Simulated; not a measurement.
# GaHGeCa, HSE06: a self-consistent calculation at fixed positions

Program: an electronic-structure code (development build), plane waves with its own PAW datasets. The cell is strained, with displaced atoms. It was generated, and needn't be a real material.

## Input

Lengths are in Å, energies in eV and positions fractional. Keys for the starting density, mixing and convergence are left out.

```yaml
crystal:
  lattice:
    - [2.147122, 3.7284, 0.001345]
    - [-1.98538, 3.635018, -0.021244]
    - [0.026118, -0.013284, 4.7921]
  atoms:
    - { symbol: Ga, position: [0.641613, 0.675008, 0.568756] }
    - { symbol: H, position: [0.699984, 0.684017, 0.923965] }
    - { symbol: Ge, position: [0.353876, 0.327478, 0.446191] }
    - { symbol: Ca, position: [0.971167, 0.031387, 0.009145] }
kpoints:
  mp_grid: { grid: [3, 3, 3], shift: [0, 0, 0] }
magnetization:
  spin_polarized: false
scf:
  occupations: { method: fermi_dirac, width: 0.064 }
hamiltonian:
  pseudopotentials: { kind: paw }
  xc: hse06
basis:
  ecutwfc: 420
```

## Result

The hybrid ran on the mesh above. Its free energy and density were then corrected to a 5×5×4 mesh, by adding the change that a PBE run showed between the two meshes.

- Free energy: -9914.5101 eV per cell, -2478.6275 eV per atom (its zero depends on the PAW datasets)
- Valence electrons: 38
- k-points at the start of the run: 14
- Spin: not polarised

Electrons near each atom are the smooth valence density's integral over a sphere (radii in Å: Ga 1.40, H 0.66, Ge 1.40, Ca 1.40). The spheres may overlap, only waves up to 11 Å⁻¹ are summed, and the values aren't ionic charges.

| Atom | Electrons |
|---|---|
| Ga 1 | 12.26 |
| H 2 | 0.68 |
| Ge 3 | 13.10 |
| Ca 4 | 8.37 |

Long-wave Fourier components of the smooth valence density, as its integral over the cell times exp(-iG·r), in electrons:

| h k l | d, Å | Re | Im |
|---|---|---|---|
| 0 0 1 | 4.792 | -12.9 | 0.61 |
| 1 1 0 | 3.679 | -2.81 | 0.09 |
| 1 0 0 | 3.671 | -6.81 | 1.13 |
| 0 1 0 | 3.534 | -3.65 | -1.15 |
| 1 1 -1 | 2.926 | 5.48 | -0.51 |
| 1 0 1 | 2.924 | 10.0 | 1.60 |
| 1 1 1 | 2.910 | 18.5 | -1.99 |
| 1 0 -1 | 2.905 | 21.3 | 3.22 |
| 0 1 -1 | 2.861 | 19.2 | 0.85 |
| 0 1 1 | 2.828 | 6.25 | -0.44 |
| 0 0 2 | 2.396 | 16.5 | -0.86 |
| 2 1 0 | 2.151 | 18.9 | 0.60 |
| 1 2 0 | 2.069 | 18.6 | -1.04 |
| 1 -1 0 | 2.065 | 18.3 | 1.58 |

This state isn't known to be the ground state.
